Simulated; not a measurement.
# La2P4Cu2, r2SCAN: a self-consistent calculation at fixed positions

Program: an electronic-structure code (development build), plane waves with its own PAW datasets. The cell is a known structure type with other elements put in, then strained and with its atoms displaced. It was generated, and needn't be a real material.

## Input

Lengths are in Å, energies in eV and positions fractional. Keys for the starting density, mixing and convergence are left out.

```yaml
crystal:
  lattice:
    - [-0.016231, 3.726259, -0.01311]
    - [3.972323, -0.016231, -0.085436]
    - [2.194263, 1.888191, -9.799113]
  atoms:
    - { symbol: La, position: [0.15457, 0.065451, 0.79603] }
    - { symbol: La, position: [0.986598, 0.895049, 0.219188] }
    - { symbol: P, position: [0.358445, 0.265997, 0.341606] }
    - { symbol: P, position: [0.652211, 0.660804, 0.697867] }
    - { symbol: Cu, position: [0.765404, 0.263204, 0.502291] }
    - { symbol: Cu, position: [0.235006, 0.787497, 0.490659] }
    - { symbol: P, position: [0.496779, 0.031184, 0.994151] }
    - { symbol: P, position: [0.956587, 0.522591, 0.035705] }
kpoints:
  mp_grid: { grid: [5, 5, 2], shift: [0.5, 0.5, 0.0] }
magnetization:
  spin_polarized: false
scf:
  occupations: { method: fermi_dirac }
  lower_state_search: "off"
hamiltonian:
  pseudopotentials: { kind: paw }
  xc: r2scan
basis:
  ecutwfc: 500
```

## Result

- Free energy: -28832.5120 eV per cell, -3604.0640 eV per atom (its zero depends on the PAW datasets)
- Energy extrapolated to zero smearing: -28832.4542 eV per cell
- Valence electrons: 80
- k-points at the start of the run: 26
- Spin: not polarised

Electrons near each atom are the smooth valence density's integral over a sphere (radii in Å: La 1.40, P 1.39, Cu 1.40). The spheres may overlap, only waves up to 11 Å⁻¹ are summed, and the values aren't ionic charges.

| Atom | Electrons |
|---|---|
| La 1 | 8.47 |
| La 2 | 8.49 |
| P 3 | 4.88 |
| P 4 | 4.58 |
| Cu 5 | 18.51 |
| Cu 6 | 18.69 |
| P 7 | 4.69 |
| P 8 | 4.54 |

Long-wave Fourier components of the smooth valence density, as its integral over the cell times exp(-iG·r), in electrons:

| h k l | d, Å | Re | Im |
|---|---|---|---|
| 0 0 1 | 9.743 | -27.1 | -1.38 |
| 0 0 2 | 4.871 | 23.4 | 2.56 |
| 0 1 1 | 3.923 | 3.08 | 0.94 |
| 0 1 0 | 3.857 | 10.5 | 0.30 |
| 1 0 1 | 3.665 | 0.14 | -3.40 |
| 1 0 0 | 3.655 | 8.25 | -3.32 |
| 0 1 2 | 3.455 | -0.25 | 0.82 |
| 0 1 -1 | 3.323 | -1.93 | 1.01 |
| 0 0 3 | 3.248 | -28.5 | -3.78 |
| 1 0 2 | 3.242 | 4.96 | 0.96 |
| 1 0 -1 | 3.222 | -0.20 | 2.44 |
| 0 1 3 | 2.844 | -5.79 | 1.13 |
| 1 -1 0 | 2.728 | -21.6 | -9.58 |
| 0 1 -2 | 2.722 | -3.68 | -3.80 |

This state isn't known to be the ground state.
